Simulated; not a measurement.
# Cs2H6B6, BLYP: a self-consistent calculation at fixed positions

Program: an electronic-structure code (development build), plane waves with its own PAW datasets. The cell is a crystal's, with a point defect. It was generated, and needn't be a real material.

## Input

Lengths are in Å, energies in eV and positions fractional. Keys for the starting density, mixing and convergence are left out.

```yaml
crystal:
  lattice:
    - [0.003652, 4.923509, 4.923805]
    - [4.791978, 0.028362, 4.899096]
    - [4.827274, 4.934095, -0.006934]
  atoms:
    - { symbol: Cs, position: [0.240455, 0.242239, 0.247616] }
    - { symbol: Cs, position: [0.747293, 0.740407, 0.76404] }
    - { symbol: H, position: [0.75412, 0.252236, 0.239799] }
    - { symbol: B, position: [0.242202, 0.756446, 0.245933] }
    - { symbol: H, position: [0.242954, 0.756647, 0.757875] }
    - { symbol: H, position: [0.744135, 0.247793, 0.755196] }
    - { symbol: H, position: [0.243157, 0.238831, 0.761216] }
    - { symbol: H, position: [0.758761, 0.765891, 0.234265] }
    - { symbol: H, position: [0.880608, 0.120123, 0.124941] }
    - { symbol: B, position: [0.138447, 0.872952, 0.114363] }
    - { symbol: B, position: [0.125055, 0.884879, 0.864598] }
    - { symbol: B, position: [0.878561, 0.137942, 0.872351] }
    - { symbol: B, position: [0.129808, 0.12737, 0.868177] }
    - { symbol: B, position: [0.869262, 0.868469, 0.129878] }
kpoints:
  mp_grid: { grid: [3, 3, 3], shift: [0.0, 0.0, 0.0] }
magnetization:
  spin_polarized: false
scf:
  occupations: { method: fermi_dirac, width: 0.0341 }
  lower_state_search: "off"
hamiltonian:
  pseudopotentials: { kind: paw }
  xc: blyp
basis:
  ecutwfc: 420
```

## Result

- Free energy: -12402.9733 eV per cell, -885.9267 eV per atom (its zero depends on the PAW datasets)
- Energy extrapolated to zero smearing: -12402.9542 eV per cell
- Valence electrons: 42
- k-points at the start of the run: 14
- Spin: not polarised

Electrons near each atom are the smooth valence density's integral over a sphere (radii in Å: Cs 1.40, H 0.66, B 1.15). The spheres may overlap, only waves up to 11 Å⁻¹ are summed, and the values aren't ionic charges.

| Atom | Electrons |
|---|---|
| Cs 1 | 6.68 |
| Cs 2 | 6.68 |
| H 3 | 0.59 |
| B 4 | 3.21 |
| H 5 | 0.84 |
| H 6 | 0.76 |
| H 7 | 0.86 |
| H 8 | 0.92 |
| H 9 | 0.61 |
| B 10 | 4.12 |
| B 11 | 3.63 |
| B 12 | 3.32 |
| B 13 | 3.55 |
| B 14 | 3.29 |

Long-wave Fourier components of the smooth valence density, as its integral over the cell times exp(-iG·r), in electrons:

| h k l | d, Å | Re | Im |
|---|---|---|---|
| 0 0 1 | 5.654 | 10.1 | -0.26 |
| 1 1 1 | 5.643 | 8.69 | -0.79 |
| 1 0 0 | 5.637 | 9.50 | -2.89 |
| 0 1 0 | 5.599 | 9.24 | 2.45 |
| 1 1 0 | 4.915 | -0.58 | -1.59 |
| 1 0 1 | 4.915 | -3.35 | -0.04 |
| 0 1 1 | 4.808 | 0.98 | 1.46 |
| 2 1 1 | 3.482 | 7.44 | 0.34 |
| 0 1 -1 | 3.469 | 7.26 | 0.70 |
| 1 1 2 | 3.450 | 8.64 | 1.16 |
| 1 0 -1 | 3.448 | 10.2 | -0.84 |
| 1 2 1 | 3.426 | 10.2 | 1.70 |
| 1 -1 0 | 3.423 | 8.32 | -1.58 |
| 2 1 2 | 2.965 | 1.77 | 1.48 |

This state isn't known to be the ground state.
